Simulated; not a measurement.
# Eu2InGeK2S8, r2SCAN: a self-consistent calculation at fixed positions

Program: an electronic-structure code (development build), plane waves with its own PAW datasets. The cell is a crystal's, with a point defect. It was generated, and needn't be a real material.

## Input

Lengths are in Å, energies in eV and positions fractional. Keys for the starting density, mixing and convergence are left out.

```yaml
crystal:
  lattice:
    - [6.797702, -0.181375, 0.14582]
    - [-0.185247, 6.867138, -0.059247]
    - [-2.562648, 0.000283, 8.208748]
  atoms:
    - { symbol: Eu, position: [0.261133, 0.964819, 0.926568] }
    - { symbol: Eu, position: [0.737589, 0.468561, 0.051185] }
    - { symbol: In, position: [0.725689, 0.01624, 0.822192] }
    - { symbol: Ge, position: [0.284948, 0.499082, 0.183602] }
    - { symbol: K, position: [0.224893, 0.976711, 0.441309] }
    - { symbol: K, position: [0.784391, 0.461454, 0.564162] }
    - { symbol: S, position: [0.458593, 0.223695, 0.772711] }
    - { symbol: S, position: [0.518343, 0.732493, 0.223883] }
    - { symbol: S, position: [0.49373, 0.215063, 0.219954] }
    - { symbol: S, position: [0.514211, 0.707725, 0.785466] }
    - { symbol: S, position: [0.915433, 0.003467, 0.655683] }
    - { symbol: S, position: [0.086544, 0.500222, 0.340778] }
    - { symbol: S, position: [0.065607, 0.553209, 0.931791] }
    - { symbol: S, position: [0.9273, 0.055647, 0.074557] }
kpoints:
  mp_grid: { grid: [3, 3, 2], shift: [0.5, 0.5, 0.0] }
magnetization:
  spin_polarized: false
scf:
  occupations: { method: fermi_dirac, width: 0.0217 }
  lower_state_search: standard
hamiltonian:
  pseudopotentials: { kind: paw }
  xc: r2scan
total_charge: -1
basis:
  ecutwfc: 500
```

## Result

- Free energy: -37804.1607 eV per cell, -2700.2972 eV per atom (its zero depends on the PAW datasets)
- Energy extrapolated to zero smearing: -37804.1607 eV per cell
- Valence electrons: 128
- k-points at the start of the run: 10
- Spin: not polarised

Electrons near each atom are the smooth valence density's integral over a sphere (radii in Å: Eu 1.40, In 1.40, Ge 1.40, K 1.40, S 1.32). The spheres may overlap, only waves up to 11 Å⁻¹ are summed, and the values aren't ionic charges.

| Atom | Electrons |
|---|---|
| Eu 1 | 14.58 |
| Eu 2 | 14.57 |
| In 3 | 12.08 |
| Ge 4 | 13.32 |
| K 5 | 7.82 |
| K 6 | 7.82 |
| S 7 | 5.46 |
| S 8 | 5.41 |
| S 9 | 5.28 |
| S 10 | 5.35 |
| S 11 | 5.53 |
| S 12 | 5.42 |
| S 13 | 5.38 |
| S 14 | 5.47 |

Long-wave Fourier components of the smooth valence density, as its integral over the cell times exp(-iG·r), in electrons:

| h k l | d, Å | Re | Im |
|---|---|---|---|
| 0 0 1 | 8.261 | 31.5 | 0.75 |
| 0 1 0 | 6.859 | -1.15 | -1.83 |
| 1 0 0 | 6.525 | -5.91 | -1.58 |
| 1 0 -1 | 5.994 | 10.4 | -0.08 |
| 0 1 -1 | 5.318 | -0.20 | -27.9 |
| 0 1 1 | 5.237 | -2.77 | 28.7 |
| 1 -1 0 | 4.865 | -7.20 | -8.99 |
| 1 -1 -1 | 4.606 | -7.48 | 0.49 |
| 1 1 0 | 4.600 | 8.65 | -9.33 |
| 1 0 1 | 4.543 | -21.1 | 1.60 |
| 1 1 -1 | 4.426 | 1.53 | -0.89 |
| 0 0 2 | 4.130 | -0.53 | 1.02 |
| 1 0 -2 | 4.033 | 2.74 | 4.19 |
| 1 -1 1 | 3.873 | 1.55 | -3.54 |

This state isn't known to be the ground state.
